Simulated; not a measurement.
# Ge6Mn6Sc, PBE: a self-consistent calculation at fixed positions

Program: an electronic-structure code (development build), plane waves with its own PAW datasets. The cell is disordered. It was generated, and needn't be a real material.

## Input

Lengths are in Å, energies in eV and positions fractional. Keys for the starting density, mixing and convergence are left out.

```yaml
crystal:
  lattice:
    - [6.279178, -0.368878, 0.016372]
    - [1.090914, 5.387887, -0.736037]
    - [0.101266, -0.494873, 6.120309]
  atoms:
    - { symbol: Ge, position: [0.617209, 0.47097, 0.179764] }
    - { symbol: Ge, position: [0.226351, 0.743765, 0.314898] }
    - { symbol: Mn, position: [0.454266, 0.511209, 0.554284] }
    - { symbol: Mn, position: [0.538039, 0.95045, 0.0278] }
    - { symbol: Mn, position: [0.480704, 0.027767, 0.456612] }
    - { symbol: Mn, position: [0.677022, 0.235094, 0.789361] }
    - { symbol: Mn, position: [0.898424, 0.58445, 0.947765] }
    - { symbol: Mn, position: [0.213776, 0.313662, 0.116519] }
    - { symbol: Sc, position: [0.108685, 0.033247, 0.715056] }
    - { symbol: Ge, position: [0.046931, 0.448952, 0.504409] }
    - { symbol: Ge, position: [0.857781, 0.89607, 0.307753] }
    - { symbol: Ge, position: [0.750719, 0.769296, 0.637012] }
    - { symbol: Ge, position: [0.26859, 0.66958, 0.922474] }
kpoints:
  mp_grid: { grid: [3, 4, 3], shift: [0.0, 0.5, 0.5] }
magnetization:
  spin_polarized: false
scf:
  occupations: { method: fermi_dirac }
  lower_state_search: "off"
hamiltonian:
  pseudopotentials: { kind: paw }
  xc: pbe
basis:
  ecutwfc: 420
```

## Result

- Free energy: -51292.1341 eV per cell, -3945.5488 eV per atom (its zero depends on the PAW datasets)
- Energy extrapolated to zero smearing: -51291.7946 eV per cell
- Valence electrons: 185
- k-points at the start of the run: 18
- Spin: not polarised

Electrons near each atom are the smooth valence density's integral over a sphere (radii in Å: Ge 1.40, Mn 1.40, Sc 1.40). The spheres may overlap, only waves up to 11 Å⁻¹ are summed, and the values aren't ionic charges.

| Atom | Electrons |
|---|---|
| Ge 1 | 12.99 |
| Ge 2 | 13.48 |
| Mn 3 | 14.69 |
| Mn 4 | 14.47 |
| Mn 5 | 14.62 |
| Mn 6 | 14.51 |
| Mn 7 | 14.70 |
| Mn 8 | 14.47 |
| Sc 9 | 9.66 |
| Ge 10 | 13.06 |
| Ge 11 | 13.15 |
| Ge 12 | 13.43 |
| Ge 13 | 13.29 |

Long-wave Fourier components of the smooth valence density, as its integral over the cell times exp(-iG·r), in electrons:

| h k l | d, Å | Re | Im |
|---|---|---|---|
| 1 0 0 | 6.220 | -13.5 | 1.09 |
| 0 0 1 | 5.999 | -1.94 | -2.70 |
| 0 1 0 | 5.367 | -12.9 | 18.5 |
| 0 1 -1 | 4.504 | -12.3 | -2.57 |
| 1 0 1 | 4.440 | -12.3 | 2.71 |
| 1 1 0 | 4.396 | -12.6 | 16.5 |
| 1 0 -1 | 4.205 | 14.4 | -2.71 |
| 1 1 -1 | 3.800 | -7.63 | -10.0 |
| 1 -1 0 | 3.796 | -10.3 | 1.94 |
| 0 1 1 | 3.634 | -0.77 | -3.62 |
| 1 -1 1 | 3.513 | -9.51 | -10.9 |
| 1 1 1 | 3.336 | 1.34 | 0.26 |
| 2 0 0 | 3.110 | -4.77 | -12.0 |
| 0 0 2 | 2.999 | 15.0 | -2.49 |

This state isn't known to be the ground state.
